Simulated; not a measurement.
# Ge2Zr2Se2, a composed functional: a self-consistent calculation at fixed positions

Program: an electronic-structure code (development build), plane waves with its own PAW datasets. The cell is strained, with displaced atoms. It was generated, and needn't be a real material.

## Input

Lengths are in Å, energies in eV and positions fractional. Keys for the starting density, mixing and convergence are left out.

```yaml
crystal:
  lattice:
    - [3.756468, -0.006548, 0.02226]
    - [-0.006548, 3.705533, -0.005512]
    - [0.049708, -0.012309, 8.363496]
  atoms:
    - { symbol: Ge, position: [0.016766, 0.029066, 0.004201] }
    - { symbol: Ge, position: [0.504758, 0.457472, 0.99528] }
    - { symbol: Zr, position: [0.023184, 0.54091, 0.268305] }
    - { symbol: Zr, position: [0.444847, 0.98414, 0.752769] }
    - { symbol: Se, position: [0.984857, 0.507956, 0.62875] }
    - { symbol: Se, position: [0.510305, 0.997596, 0.397535] }
kpoints:
  mp_grid: { grid: [5, 5, 2], shift: [0.0, 0.0, 0.5] }
magnetization:
  spin_polarized: false
scf:
  occupations: { method: cold, width: 0.0113 }
  lower_state_search: "off"
hamiltonian:
  pseudopotentials: { kind: paw }
  xc: { exchange: { rpw86: 0.71, pbe: 0.29 }, correlation: lyp }
basis:
  ecutwfc: 420
```

## Result

- Free energy: -28044.7750 eV per cell, -4674.1292 eV per atom (its zero depends on the PAW datasets)
- Energy extrapolated to zero smearing: -28044.7749 eV per cell
- Valence electrons: 84
- k-points at the start of the run: 25
- Spin: not polarised

Electrons near each atom are the smooth valence density's integral over a sphere (radii in Å: Ge 1.40, Zr 1.40, Se 1.40). The spheres may overlap, only waves up to 11 Å⁻¹ are summed, and the values aren't ionic charges.

| Atom | Electrons |
|---|---|
| Ge 1 | 13.34 |
| Ge 2 | 13.31 |
| Zr 3 | 9.95 |
| Zr 4 | 10.11 |
| Se 5 | 15.23 |
| Se 6 | 15.24 |

Long-wave Fourier components of the smooth valence density, as its integral over the cell times exp(-iG·r), in electrons:

| h k l | d, Å | Re | Im |
|---|---|---|---|
| 0 0 1 | 8.363 | 2.89 | 1.98 |
| 0 0 2 | 4.181 | 9.83 | 1.68 |
| 1 0 0 | 3.756 | 0.25 | -2.48 |
| 0 1 0 | 3.705 | 0.46 | -1.41 |
| 1 0 1 | 3.442 | 1.33 | -0.20 |
| 1 0 -1 | 3.411 | -0.59 | -4.09 |
| 0 1 -1 | 3.392 | -0.97 | -2.37 |
| 0 1 1 | 3.384 | 0.52 | -8.35 |
| 1 0 2 | 2.811 | -3.04 | -18.5 |
| 0 0 3 | 2.788 | 31.4 | -3.12 |
| 1 0 -2 | 2.778 | -4.08 | 22.4 |
| 0 1 -2 | 2.777 | 3.18 | -24.4 |
| 0 1 2 | 2.769 | 3.36 | 12.4 |
| 1 -1 0 | 2.643 | -12.1 | -4.41 |

This state isn't known to be the ground state.
